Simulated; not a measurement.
# CuMg2Pr, PBE with spin-orbit coupling: a self-consistent calculation at fixed positions

Program: an electronic-structure code (development build), plane waves with its own PAW datasets. The cell is a known structure type with other elements put in, then strained and with its atoms displaced. It was generated, and needn't be a real material.

## Input

Lengths are in Å, energies in eV and positions fractional. Keys for the starting density, mixing and convergence are left out.

```yaml
crystal:
  lattice:
    - [-0.245645, 3.716097, 3.641841]
    - [3.247946, 0.05909, 3.337106]
    - [3.477866, 3.641282, -0.170831]
  atoms:
    - { symbol: Cu, position: [0.999654, 0.022323, 0.00261], spin: 1, spin_axis: [0.6903, 0.72273, -0.03391] }
    - { symbol: Mg, position: [0.261247, 0.23044, 0.31699] }
    - { symbol: Mg, position: [0.787561, 0.778776, 0.709105] }
    - { symbol: Pr, position: [0.494233, 0.545229, 0.463435], spin: -2, spin_axis: [0.6903, 0.72273, -0.03391] }
kpoints:
  mp_grid: { grid: [4, 5, 4], shift: [0.0, 0.5, 0.0] }
magnetization:
  noncollinear: true
  spin_orbit: true
scf:
  occupations: { method: gaussian, width: 0.0164 }
hamiltonian:
  pseudopotentials: { kind: paw_fr }
  xc: pbe
basis:
  ecutwfc: 420
```

## Result

- Free energy: -17413.1189 eV per cell, -4353.2797 eV per atom (its zero depends on the PAW datasets)
- Energy extrapolated to zero smearing: -17413.1185 eV per cell
- Valence electrons: 52
- k-points at the start of the run: 80
- Spin: spinor wavefunctions
- Total spin moment of the cell: about (0.3, -1.8, 1.4) μB

Electrons near each atom are the smooth valence density's integral over a sphere (radii in Å: Cu 1.40, Mg 1.40, Pr 1.40). The spheres may overlap, only waves up to 11 Å⁻¹ are summed, and the values aren't ionic charges. The spin moments are the program's own, under a smooth weight round each atom that overlaps its neighbours', so an atom can show some of a neighbour's spin and they needn't add up to the total.

| Atom | Electrons | Spin moment (x, y, z), μB |
|---|---|---|
| Cu 1 | 18.21 | 0.00, -0.01, 0.01 |
| Mg 2 | 9.08 | 0.01, -0.02, 0.02 |
| Mg 3 | 8.98 | 0.00, -0.01, 0.01 |
| Pr 4 | 10.58 | 0.30, -1.50, 1.17 |

Long-wave Fourier components of the smooth valence density, as its integral over the cell times exp(-iG·r), in electrons:

| h k l | d, Å | Re | Im |
|---|---|---|---|
| 1 0 0 | 4.360 | 9.55 | -0.50 |
| 0 0 1 | 4.245 | 3.10 | -1.71 |
| 1 1 1 | 3.966 | 9.92 | -2.80 |
| 0 1 0 | 3.882 | 11.1 | -0.20 |
| 1 0 1 | 3.647 | 8.15 | 5.14 |
| 1 1 0 | 3.549 | 7.59 | -1.15 |
| 0 1 1 | 3.462 | 7.24 | -1.15 |
| 1 0 -1 | 2.663 | 30.5 | -1.51 |
| 2 1 1 | 2.591 | 29.8 | -7.31 |
| 1 -1 0 | 2.512 | 29.9 | 1.60 |
| 1 1 2 | 2.510 | 28.2 | -5.32 |
| 0 1 -1 | 2.498 | 28.1 | -3.09 |
| 1 2 1 | 2.327 | 27.5 | -8.35 |
| 2 1 0 | 2.249 | 5.24 | 0.31 |

This state isn't known to be the ground state. An open f shell has many self-consistent states, and a run often ends in a higher one.
